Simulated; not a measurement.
# Cu2Si2Ca, PBE: a self-consistent calculation at fixed positions

Program: an electronic-structure code (development build), plane waves with its own PAW datasets. The cell is a crystal's, with a point defect. It was generated, and needn't be a real material.

## Input

Lengths are in Å, energies in eV and positions fractional. Keys for the starting density, mixing and convergence are left out.

```yaml
crystal:
  lattice:
    - [-0.001293, 4.039556, -0.008715]
    - [4.060734, -0.001293, -0.006001]
    - [2.037147, 2.029917, -5.032315]
  atoms:
    - { symbol: Cu, position: [0.366534, 0.399453, 0.230599] }
    - { symbol: Si, position: [0.596139, 0.595341, 0.792866] }
    - { symbol: Ca, position: [0.986431, 0.974659, 0.996277] }
    - { symbol: Cu, position: [0.735506, 0.231252, 0.521579] }
    - { symbol: Si, position: [0.230598, 0.767901, 0.494464] }
kpoints:
  mp_grid: { grid: [5, 5, 4], shift: [0.0, 0.0, 0.0] }
magnetization:
  spin_polarized: false
scf:
  occupations: { method: fermi_dirac }
  lower_state_search: "off"
hamiltonian:
  pseudopotentials: { kind: paw }
  xc: pbe
basis:
  ecutwfc: 420
```

## Result

- Free energy: -16340.1597 eV per cell, -3268.0319 eV per atom (its zero depends on the PAW datasets)
- Energy extrapolated to zero smearing: -16340.1209 eV per cell
- Valence electrons: 56
- k-points at the start of the run: 51
- Spin: not polarised

Electrons near each atom are the smooth valence density's integral over a sphere (radii in Å: Cu 1.40, Si 1.40, Ca 1.40). The spheres may overlap, only waves up to 11 Å⁻¹ are summed, and the values aren't ionic charges.

| Atom | Electrons |
|---|---|
| Cu 1 | 18.88 |
| Si 2 | 3.59 |
| Ca 3 | 8.52 |
| Cu 4 | 18.63 |
| Si 5 | 3.33 |

Long-wave Fourier components of the smooth valence density, as its integral over the cell times exp(-iG·r), in electrons:

| h k l | d, Å | Re | Im |
|---|---|---|---|
| 0 0 1 | 5.025 | -8.90 | -12.1 |
| 0 1 1 | 3.769 | -5.57 | 25.8 |
| 0 1 0 | 3.761 | -5.68 | -21.4 |
| 1 0 1 | 3.754 | -8.83 | -5.45 |
| 1 0 0 | 3.743 | -6.75 | 3.83 |
| 1 -1 0 | 2.865 | 5.05 | 2.68 |
| 1 1 1 | 2.863 | 5.17 | 0.73 |
| 0 1 2 | 2.588 | 11.6 | -1.93 |
| 1 0 2 | 2.584 | 13.9 | 24.6 |
| 0 1 -1 | 2.580 | 8.11 | 1.94 |
| 1 0 -1 | 2.573 | 16.8 | -21.8 |
| 0 0 2 | 2.513 | 4.70 | -6.26 |
| 1 1 2 | 2.493 | 20.2 | -12.0 |
| 1 -1 1 | 2.490 | 22.6 | -14.2 |

This state isn't known to be the ground state.
